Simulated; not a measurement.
# F2O2KBi, a composed functional: a self-consistent calculation at fixed positions

Program: an electronic-structure code (development build), plane waves with its own PAW datasets. The cell is a known structure type with other elements put in, at an estimated volume, with no exact symmetry. It was generated, and needn't be a real material.

## Input

Lengths are in Å, energies in eV and positions fractional. Keys for the starting density, mixing and convergence are left out.

```yaml
crystal:
  lattice:
    - [1.41244738, -4.19273262, 0.05703394]
    - [-0.02467013, 2.36394526, -3.83485525]
    - [5.84127447, 4.17845001, -0.01924587]
  atoms:
    - { symbol: F, position: [0.336679, 0.692782, 0.075861] }
    - { symbol: F, position: [0.628974, 0.403937, 0.938284] }
    - { symbol: O, position: [0.085658, 0.89293, 0.308025] }
    - { symbol: O, position: [0.919662, 0.111035, 0.688236] }
    - { symbol: K, position: [0.503956, 0.458328, 0.512278] }
    - { symbol: Bi, position: [0.044543, 0.036968, 0.984905] }
kpoints:
  mp_grid: { grid: [5, 5, 3], shift: [0.0, 0.0, 0.5] }
magnetization:
  spin_polarized: false
scf:
  occupations: { method: fermi_dirac }
  lower_state_search: "off"
hamiltonian:
  pseudopotentials: { kind: paw }
  xc: { exchange: { pbe: 0.28, b88: 0.72 }, correlation: pbe }
basis:
  ecutwfc: 420
```

## Result

- Free energy: -16722.7279 eV per cell, -2787.1213 eV per atom (its zero depends on the PAW datasets)
- Energy extrapolated to zero smearing: -16722.6996 eV per cell
- Valence electrons: 50
- k-points at the start of the run: 38
- Spin: not polarised

Electrons near each atom are the smooth valence density's integral over a sphere (radii in Å: F 0.96, O 0.95, K 1.40, Bi 1.40). The spheres may overlap, only waves up to 11 Å⁻¹ are summed, and the values aren't ionic charges.

| Atom | Electrons |
|---|---|
| F 1 | 6.64 |
| F 2 | 6.66 |
| O 3 | 5.38 |
| O 4 | 5.51 |
| K 5 | 7.83 |
| Bi 6 | 12.60 |

Long-wave Fourier components of the smooth valence density, as its integral over the cell times exp(-iG·r), in electrons:

| h k l | d, Å | Re | Im |
|---|---|---|---|
| 0 0 1 | 6.748 | 12.8 | 1.15 |
| 0 1 0 | 3.806 | 4.05 | -1.65 |
| 1 -1 -1 | 3.795 | 3.98 | -3.63 |
| 1 0 0 | 3.752 | 4.40 | -3.35 |
| 1 -1 0 | 3.645 | 15.7 | -3.27 |
| 0 1 1 | 3.619 | 15.3 | 0.80 |
| 1 0 -1 | 3.541 | 13.1 | -3.43 |
| 0 0 2 | 3.374 | 14.2 | -0.11 |
| 0 1 -1 | 3.077 | -5.04 | 1.93 |
| 1 0 1 | 3.069 | -3.89 | -2.57 |
| 1 -1 -2 | 3.050 | -4.06 | -7.13 |
| 1 -1 1 | 2.828 | -4.04 | 2.71 |
| 0 1 2 | 2.799 | -4.05 | -1.71 |
| 1 0 -2 | 2.748 | -4.36 | -3.03 |

This state isn't known to be the ground state.
